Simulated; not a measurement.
# Fe2Sb4, a composed functional: a self-consistent calculation at fixed positions

Program: an electronic-structure code (development build), plane waves with its own PAW datasets. The cell is a slab in vacuum. It was generated, and needn't be a real material.

## Input

Lengths are in Å, energies in eV and positions fractional. Keys for the starting density, mixing and convergence are left out.

```yaml
crystal:
  lattice:
    - [6.200647, 0.0, 0.0]
    - [-0.098882, -5.813373, 0.0]
    - [0.0, 0.0, 18.71105395]
  atoms:
    - { symbol: Fe, position: [0.019381, 0.008623, 0.54139333] }
    - { symbol: Fe, position: [0.507344, 0.496283, 0.4550943] }
    - { symbol: Sb, position: [0.348697, 0.166569, 0.54226369] }
    - { symbol: Sb, position: [0.646201, 0.808028, 0.54572308] }
    - { symbol: Sb, position: [0.848537, 0.322086, 0.45603208] }
    - { symbol: Sb, position: [0.188363, 0.653458, 0.45427692] }
kpoints:
  mp_grid: { grid: [3, 3, 1], shift: [0.0, 0.0, 0.0] }
magnetization:
  spin_polarized: false
scf:
  occupations: { method: cold, width: 0.0684 }
  lower_state_search: "off"
hamiltonian:
  pseudopotentials: { kind: paw }
  xc:
    exchange: { pbe: { weight: 1.0, kappa: 1.08, mu: 0.2226 } }
    correlation: pbe
efield:
  axis: 3
  dipole_correction: true
  amplitude: 0.149
basis:
  ecutwfc: 420
```

## Result

- Free energy: -34929.1497 eV per cell, -5821.5250 eV per atom (its zero depends on the PAW datasets)
- Energy extrapolated to zero smearing: -34929.1484 eV per cell
- Valence electrons: 92
- k-points at the start of the run: 5
- Spin: not polarised

Electrons near each atom are the smooth valence density's integral over a sphere (radii in Å: Fe 1.40, Sb 1.40). The spheres may overlap, only waves up to 11 Å⁻¹ are summed, and the values aren't ionic charges.

| Atom | Electrons |
|---|---|
| Fe 1 | 15.71 |
| Fe 2 | 15.98 |
| Sb 3 | 13.24 |
| Sb 4 | 13.08 |
| Sb 5 | 13.14 |
| Sb 6 | 13.24 |

Long-wave Fourier components of the smooth valence density, as its integral over the cell times exp(-iG·r), in electrons:

| h k l | d, Å | Re | Im |
|---|---|---|---|
| 0 0 1 | 18.711 | -87.2 | -0.54 |
| 0 0 2 | 9.355 | 73.9 | 0.90 |
| 0 0 3 | 6.237 | -55.0 | -1.01 |
| 1 0 0 | 6.200 | -3.08 | -2.78 |
| 1 0 1 | 5.885 | 2.82 | 2.92 |
| 1 0 -1 | 5.885 | 2.86 | 2.44 |
| 0 1 0 | 5.813 | -1.95 | -1.24 |
| 0 1 1 | 5.552 | 1.22 | 15.3 |
| 0 1 -1 | 5.552 | 2.25 | -12.8 |
| 1 0 2 | 5.168 | -2.22 | -3.09 |
| 1 0 -2 | 5.168 | -2.15 | -1.69 |
| 0 1 2 | 4.938 | -0.22 | -27.5 |
| 0 1 -2 | 4.938 | -2.06 | 24.7 |
| 0 0 4 | 4.678 | 33.7 | 0.84 |

This state isn't known to be the ground state.
